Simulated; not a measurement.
# Pd2Cu2Se10Rb2, r2SCAN +U: a self-consistent calculation at fixed positions

Program: an electronic-structure code (development build), plane waves with its own PAW datasets. The cell is strained, with displaced atoms. It was generated, and needn't be a real material.

## Input

Lengths are in Å, energies in eV and positions fractional. Keys for the starting density, mixing and convergence are left out.

```yaml
crystal:
  lattice:
    - [6.341185, 0.035927, -0.151978]
    - [0.041753, 6.967981, 0.001081]
    - [-2.153267, -0.009682, 8.681932]
  atoms:
    - { symbol: Pd, position: [0.502881, 0.003445, 0.495203] }
    - { symbol: Pd, position: [0.494263, 0.488893, 0.502994] }
    - { symbol: Cu, position: [0.114018, 0.246121, 0.60572] }
    - { symbol: Cu, position: [0.88918, 0.753382, 0.387361] }
    - { symbol: Se, position: [0.727474, 0.249775, 0.629422] }
    - { symbol: Se, position: [0.265786, 0.752629, 0.361711] }
    - { symbol: Se, position: [0.710329, 0.255944, 0.892507] }
    - { symbol: Se, position: [0.284839, 0.753659, 0.103661] }
    - { symbol: Se, position: [0.038075, 0.749029, 0.670278] }
    - { symbol: Se, position: [0.945037, 0.252184, 0.339494] }
    - { symbol: Se, position: [0.308758, 0.992956, 0.710055] }
    - { symbol: Se, position: [0.682076, 0.491429, 0.293126] }
    - { symbol: Se, position: [0.688382, 0.002699, 0.29369] }
    - { symbol: Se, position: [0.306597, 0.525275, 0.712102] }
    - { symbol: Rb, position: [0.24023, 0.257154, 0.046534] }
    - { symbol: Rb, position: [0.744626, 0.750207, 0.951754] }
kpoints:
  mp_grid: { grid: [3, 3, 2], shift: [0.0, 0.0, 0.0] }
magnetization:
  spin_polarized: false
scf:
  occupations: { method: cold, width: 0.1448 }
  lower_state_search: "off"
hamiltonian:
  pseudopotentials: { kind: paw }
  xc: r2scan
  hubbard:
    projectors: all-electron-ortho-atomic
    sites: [{ species: Pd, l: d, u_eff: 1.32 }]
basis:
  ecutwfc: 500
```

## Result

- Free energy: -88577.4008 eV per cell, -5536.0875 eV per atom (its zero depends on the PAW datasets)
- Energy extrapolated to zero smearing: -88577.4008 eV per cell
- Valence electrons: 252
- k-points at the start of the run: 10
- Spin: not polarised

Electrons near each atom are the smooth valence density's integral over a sphere (radii in Å: Pd 1.40, Cu 1.40, Se 1.40, Rb 1.40). The spheres may overlap, only waves up to 11 Å⁻¹ are summed, and the values aren't ionic charges.

| Atom | Electrons |
|---|---|
| Pd 1 | 17.53 |
| Pd 2 | 17.54 |
| Cu 3 | 18.89 |
| Cu 4 | 18.95 |
| Se 5 | 15.29 |
| Se 6 | 15.19 |
| Se 7 | 15.00 |
| Se 8 | 15.03 |
| Se 9 | 15.16 |
| Se 10 | 15.18 |
| Se 11 | 15.18 |
| Se 12 | 15.19 |
| Se 13 | 15.29 |
| Se 14 | 15.22 |
| Rb 15 | 7.48 |
| Rb 16 | 7.47 |

Eigenvalues of the Hubbard occupation matrices (for one spin):

- Pd 1 4d: 0.73 0.96 0.98 0.98 0.99
- Pd 2 4d: 0.73 0.96 0.97 0.98 0.99

Long-wave Fourier components of the smooth valence density, as its integral over the cell times exp(-iG·r), in electrons:

| h k l | d, Å | Re | Im |
|---|---|---|---|
| 0 0 1 | 8.628 | -73.9 | -0.30 |
| 0 1 0 | 6.968 | 0.48 | 0.43 |
| 1 0 0 | 6.118 | -9.40 | 0.23 |
| 1 0 -1 | 5.759 | -30.0 | -2.10 |
| 0 1 1 | 5.423 | 27.0 | 1.85 |
| 0 1 -1 | 5.419 | -29.7 | 4.15 |
| 1 1 0 | 4.623 | 29.8 | 1.94 |
| 1 -1 0 | 4.571 | -28.5 | -1.61 |
| 1 0 1 | 4.465 | 27.9 | -0.97 |
| 1 1 -1 | 4.462 | 13.2 | -2.79 |
| 1 -1 -1 | 4.417 | -14.7 | 0.50 |
| 0 0 2 | 4.314 | -9.03 | 2.78 |
| 1 0 -2 | 4.067 | 36.6 | 1.00 |
| 1 1 1 | 3.775 | -4.77 | -1.37 |

This state isn't known to be the ground state.
